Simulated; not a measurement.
# Ba2O6MnW, PBE: a self-consistent calculation at fixed positions

Program: an electronic-structure code (development build), plane waves with its own PAW datasets. The cell is disordered. It was generated, and needn't be a real material.

## Input

Lengths are in Å, energies in eV and positions fractional. Keys for the starting density, mixing and convergence are left out.

```yaml
crystal:
  lattice:
    - [5.472754, 0.281928, 0.245716]
    - [-0.16942, 4.831515, 0.339959]
    - [-0.411943, 0.765896, 5.448183]
  atoms:
    - { symbol: Ba, position: [0.89334, 0.095219, 0.113535] }
    - { symbol: Ba, position: [0.388899, 0.739581, 0.601556] }
    - { symbol: O, position: [0.521433, 0.419028, 0.015453] }
    - { symbol: O, position: [0.436102, 0.125776, 0.215843] }
    - { symbol: O, position: [0.531105, 0.358102, 0.372596] }
    - { symbol: O, position: [0.691707, 0.639501, 0.286144] }
    - { symbol: O, position: [0.325416, 0.004757, 0.978685] }
    - { symbol: O, position: [0.554569, 0.77157, 0.023932] }
    - { symbol: Mn, position: [0.206711, 0.587027, 0.131416] }
    - { symbol: W, position: [0.935792, 0.376443, 0.564225] }
kpoints:
  mp_grid: { grid: [4, 4, 4], shift: [0.0, 0.5, 0.5] }
magnetization:
  spin_polarized: false
scf:
  occupations: { method: fermi_dirac }
  lower_state_search: "off"
hamiltonian:
  pseudopotentials: { kind: paw }
  xc: pbe
basis:
  ecutwfc: 420
```

## Result

- Free energy: -29562.2826 eV per cell, -2956.2283 eV per atom (its zero depends on the PAW datasets)
- Energy extrapolated to zero smearing: -29562.0834 eV per cell
- Valence electrons: 85
- k-points at the start of the run: 32
- Spin: not polarised

Electrons near each atom are the smooth valence density's integral over a sphere (radii in Å: Ba 1.40, O 0.95, Mn 1.40, W 1.40). The spheres may overlap, only waves up to 11 Å⁻¹ are summed, and the values aren't ionic charges.

| Atom | Electrons |
|---|---|
| Ba 1 | 7.60 |
| Ba 2 | 7.58 |
| O 3 | 5.59 |
| O 4 | 5.61 |
| O 5 | 5.60 |
| O 6 | 5.66 |
| O 7 | 5.58 |
| O 8 | 5.63 |
| Mn 9 | 14.50 |
| W 10 | 12.18 |

Long-wave Fourier components of the smooth valence density, as the integral over the cell of the density times exp(-iG·r), in electrons:

| h k l | d, Å | Re | Im |
|---|---|---|---|
| 1 0 0 | 5.482 | -11.1 | -6.75 |
| 0 0 1 | 5.392 | 10.5 | -20.7 |
| 0 1 0 | 4.737 | -15.2 | 0.69 |
| 0 1 1 | 4.001 | 7.84 | 11.9 |
| 1 0 -1 | 3.899 | -6.84 | -16.6 |
| 1 0 1 | 3.792 | -10.0 | -3.73 |
| 1 1 0 | 3.629 | 4.40 | -5.98 |
| 1 -1 0 | 3.541 | -10.0 | 6.23 |
| 0 1 -1 | 3.236 | 5.31 | 2.14 |
| 1 1 1 | 3.233 | 15.1 | 8.40 |
| 1 -1 -1 | 3.231 | 6.31 | 6.31 |
| 1 1 -1 | 2.829 | -8.65 | 8.37 |
| 1 -1 1 | 2.747 | 0.55 | -0.56 |
| 2 0 0 | 2.741 | 5.51 | 3.48 |

This state isn't known to be the ground state. Spin polarisation was switched off, and a magnetic state may lie much lower.
